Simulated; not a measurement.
# ErCo2Al9, a composed functional: a self-consistent calculation at fixed positions

Program: an electronic-structure code (development build), plane waves with its own PAW datasets. The cell is a known structure type with other elements put in, at an estimated volume. It was generated, and needn't be a real material.

## Input

Lengths are in Å, energies in eV and positions fractional. Keys for the starting density, mixing and convergence are left out.

```yaml
crystal:
  lattice:
    - [7.645978, 0.0, 0.0]
    - [-3.822989, 6.621611, 0.0]
    - [0.0, 0.0, 3.78945]
  atoms:
    - { symbol: Er, position: [0.0, 0.0, 0.0] }
    - { symbol: Co, position: [0.3333, 0.6667, 0.0] }
    - { symbol: Co, position: [0.6666, 0.3333, 0.0] }
    - { symbol: Al, position: [0.5, 0.0, 0.0] }
    - { symbol: Al, position: [0.5, 0.5, 0.0] }
    - { symbol: Al, position: [0.0, 0.5, 0.0] }
    - { symbol: Al, position: [0.21273, 0.42546, 0.5] }
    - { symbol: Al, position: [0.78727, 0.21273, 0.5] }
    - { symbol: Al, position: [0.57454, 0.78727, 0.5] }
    - { symbol: Al, position: [0.78727, 0.57454, 0.5] }
    - { symbol: Al, position: [0.21273, 0.78727, 0.5] }
    - { symbol: Al, position: [0.42546, 0.21273, 0.5] }
kpoints:
  mp_grid: { grid: [3, 3, 5], shift: [0.0, 0.0, 0.0] }
magnetization:
  spin_polarized: false
scf:
  occupations: { method: fermi_dirac }
hamiltonian:
  pseudopotentials: { kind: paw }
  xc: { exchange: r2scan, correlation: pbesol }
basis:
  ecutwfc: 500
```

## Result

- Free energy: -27265.4044 eV per cell, -2272.1170 eV per atom (its zero depends on the PAW datasets)
- Energy extrapolated to zero smearing: -27265.1767 eV per cell
- Valence electrons: 83
- k-points at the start of the run: 23 (the crystal's symmetry wasn't imposed)
- Spin: not polarised

Electrons near each atom are the smooth valence density's integral over a sphere (radii in Å: Er 1.40, Co 1.39, Al 1.40). The spheres may overlap, only waves up to 11 Å⁻¹ are summed, and the values aren't ionic charges.

| Atom | Electrons |
|---|---|
| Er 1 | 19.90 |
| Co 2 | 17.58 |
| Co 3 | 17.58 |
| Al 4 | 2.66 |
| Al 5 | 2.66 |
| Al 6 | 2.66 |
| Al 7 | 2.35 |
| Al 8 | 2.35 |
| Al 9 | 2.35 |
| Al 10 | 2.35 |
| Al 11 | 2.35 |
| Al 12 | 2.35 |

Long-wave Fourier components of the smooth valence density, as its integral over the cell times exp(-iG·r), in electrons:

| h k l | d, Å | Re | Im |
|---|---|---|---|
| 1 0 0 | 6.622 | -0.32 | -0.01 |
| 1 -1 0 | 6.622 | -0.32 | -0.01 |
| 0 1 0 | 6.622 | -0.31 | 0.00 |
| 2 -1 0 | 3.823 | 43.2 | 0.02 |
| 1 1 0 | 3.823 | 43.2 | 0.01 |
| 1 -2 0 | 3.823 | 43.2 | 0.01 |
| 0 0 1 | 3.789 | 41.2 | 0.00 |
| 2 0 0 | 3.311 | 2.54 | -0.01 |
| 2 -2 0 | 3.311 | 2.54 | -0.01 |
| 0 2 0 | 3.311 | 2.52 | 0.00 |
| 1 0 1 | 3.289 | 1.74 | 0.00 |
| 1 0 -1 | 3.289 | 1.74 | 0.00 |
| 1 -1 1 | 3.289 | 1.74 | 0.00 |
| 1 -1 -1 | 3.289 | 1.74 | 0.00 |

This state isn't known to be the ground state.
